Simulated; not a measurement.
# Ni2O2CaP2, PBE +U with spin-orbit coupling: a self-consistent calculation at fixed positions

Program: an electronic-structure code (development build), plane waves with its own PAW datasets. The cell is a known structure type with other elements put in, at an estimated volume. It was generated, and needn't be a real material.

## Input

Lengths are in Å, energies in eV and positions fractional. Keys for the starting density, mixing and convergence are left out.

```yaml
crystal:
  lattice:
    - [2.562525, 4.438421, 0.0]
    - [-2.562525, 4.438421, 0.0]
    - [0.0, 0.0, 7.588634]
  atoms:
    - { symbol: Ni, position: [0.6667, 0.6666, 0.7], spin: 2, spin_axis: [0.5, 0.86603, 0.0] }
    - { symbol: Ni, position: [0.3333, 0.3334, 0.3], spin: 2, spin_axis: [0.5, 0.86603, 0.0] }
    - { symbol: O, position: [0.6667, 0.6666, 0.45] }
    - { symbol: O, position: [0.3333, 0.3334, 0.55] }
    - { symbol: Ca, position: [0.0, 0.0, 0.0] }
    - { symbol: P, position: [0.6667, 0.6666, 0.25] }
    - { symbol: P, position: [0.3333, 0.3334, 0.75] }
kpoints:
  mp_grid: { grid: [4, 4, 3], shift: [0.0, 0.0, 0.0] }
magnetization:
  noncollinear: true
  spin_orbit: true
scf:
  occupations: { method: gaussian, width: 0.0218 }
hamiltonian:
  pseudopotentials: { kind: paw_fr }
  xc: pbe
  hubbard:
    projectors: all-electron-ortho-atomic
    sites: [{ species: Ni, l: d, u_eff: 3.77 }]
basis:
  ecutwfc: 420
```

## Result

- Free energy: -16137.0406 eV per cell, -2305.2915 eV per atom (its zero depends on the PAW datasets)
- Energy extrapolated to zero smearing: -16137.0401 eV per cell
- Valence electrons: 68
- k-points at the start of the run: 48 (the crystal's symmetry wasn't imposed)
- Spin: spinor wavefunctions
- Total spin moment of the cell: about (0.0, 0.0, 0.0) μB

Electrons near each atom are the smooth valence density's integral over a sphere (radii in Å: Ni 1.38, O 0.95, Ca 1.40, P 1.39). The spheres may overlap, only waves up to 11 Å⁻¹ are summed, and the values aren't ionic charges. The spin moments are the program's own, under a smooth weight round each atom that overlaps its neighbours', so an atom can show some of a neighbour's spin and they needn't add up to the total.

| Atom | Electrons | Spin moment (x, y, z), μB |
|---|---|---|
| Ni 1 | 17.19 | 0.01, 0.01, -0.89 |
| Ni 2 | 17.19 | 0.00, 0.00, 0.89 |
| O 3 | 5.86 | 0.00, 0.00, -0.07 |
| O 4 | 5.86 | 0.00, 0.00, 0.07 |
| Ca 5 | 8.23 | 0.00, 0.00, 0.00 |
| P 6 | 5.51 | 0.00, 0.00, -0.01 |
| P 7 | 5.51 | 0.00, 0.00, 0.01 |

Eigenvalues of the Hubbard occupation matrices (spin and orbital together):

- Ni 1 3d: 0.05 0.96 0.96 0.97 0.97 0.97 0.97 0.98 0.98 0.98
- Ni 2 3d: 0.05 0.96 0.96 0.97 0.97 0.97 0.97 0.98 0.98 0.98

Long-wave Fourier components of the smooth valence density, as its integral over the cell times exp(-iG·r), in electrons:

| h k l | d, Å | Re | Im |
|---|---|---|---|
| 0 0 1 | 7.589 | -12.8 | 0.00 |
| 0 1 0 | 4.438 | -16.8 | 0.00 |
| 1 0 0 | 4.438 | -16.8 | 0.00 |
| 1 1 0 | 4.438 | -16.8 | 0.00 |
| 0 1 1 | 3.831 | -1.63 | 0.00 |
| 0 1 -1 | 3.831 | 33.4 | 0.00 |
| 1 0 1 | 3.831 | -1.65 | 0.00 |
| 1 0 -1 | 3.831 | 33.4 | 0.00 |
| 1 1 1 | 3.831 | 33.4 | 0.00 |
| 1 1 -1 | 3.831 | -1.65 | 0.00 |
| 0 0 2 | 3.794 | -14.7 | 0.00 |
| 0 1 2 | 2.884 | 23.5 | 0.00 |
| 0 1 -2 | 2.884 | 5.02 | 0.00 |
| 1 0 2 | 2.884 | 23.5 | 0.00 |

This state isn't known to be the ground state.
